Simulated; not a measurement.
# Ag2Be4, PBE: a self-consistent calculation at fixed positions

Program: an electronic-structure code (development build), plane waves with its own PAW datasets. The cell is strained, with displaced atoms. It was generated, and needn't be a real material.

## Input

Lengths are in Å, energies in eV and positions fractional. Keys for the starting density, mixing and convergence are left out.

```yaml
crystal:
  lattice:
    - [0.003929, 3.017721, 3.100121]
    - [3.089458, -0.032787, 3.136837]
    - [3.107441, 3.07242, -0.050769]
  atoms:
    - { symbol: Ag, position: [0.020036, 0.00148, 0.982276] }
    - { symbol: Ag, position: [0.262885, 0.247771, 0.241343] }
    - { symbol: Be, position: [0.625812, 0.618927, 0.647549] }
    - { symbol: Be, position: [0.123351, 0.652671, 0.610193] }
    - { symbol: Be, position: [0.644583, 0.595467, 0.127245] }
    - { symbol: Be, position: [0.656062, 0.103382, 0.618803] }
kpoints:
  mp_grid: { grid: [5, 5, 5], shift: [0.0, 0.5, 0.5] }
magnetization:
  spin_polarized: false
scf:
  occupations: { method: fermi_dirac, width: 0.0909 }
  lower_state_search: "off"
hamiltonian:
  pseudopotentials: { kind: paw }
  xc: pbe
basis:
  ecutwfc: 420
```

## Result

- Free energy: -15551.5569 eV per cell, -2591.9262 eV per atom (its zero depends on the PAW datasets)
- Energy extrapolated to zero smearing: -15551.5438 eV per cell
- Valence electrons: 46
- k-points at the start of the run: 63
- Spin: not polarised

Electrons near each atom are the smooth valence density's integral over a sphere (radii in Å: Ag 1.40, Be 1.31). The spheres may overlap, only waves up to 11 Å⁻¹ are summed, and the values aren't ionic charges.

| Atom | Electrons |
|---|---|
| Ag 1 | 18.51 |
| Ag 2 | 18.49 |
| Be 3 | 2.37 |
| Be 4 | 2.37 |
| Be 5 | 2.34 |
| Be 6 | 2.37 |

Long-wave Fourier components of the smooth valence density, as its integral over the cell times exp(-iG·r), in electrons:

| h k l | d, Å | Re | Im |
|---|---|---|---|
| 0 0 1 | 3.627 | 13.6 | -11.3 |
| 0 1 0 | 3.599 | 13.1 | -12.9 |
| 1 1 1 | 3.549 | 13.0 | 12.4 |
| 1 0 0 | 3.542 | 11.7 | -14.3 |
| 1 1 0 | 3.143 | 0.14 | -0.89 |
| 0 1 1 | 3.096 | -0.44 | 0.41 |
| 1 0 1 | 3.061 | -0.21 | 0.16 |
| 0 1 -1 | 2.224 | 19.0 | -1.61 |
| 1 0 -1 | 2.211 | 18.6 | -3.50 |
| 1 2 1 | 2.201 | 18.8 | -0.31 |
| 1 1 2 | 2.184 | 18.6 | 1.25 |
| 1 -1 0 | 2.169 | 18.4 | -1.99 |
| 2 1 1 | 2.162 | 18.3 | -2.25 |
| 1 1 -1 | 1.907 | 6.55 | -9.57 |

This state isn't known to be the ground state.
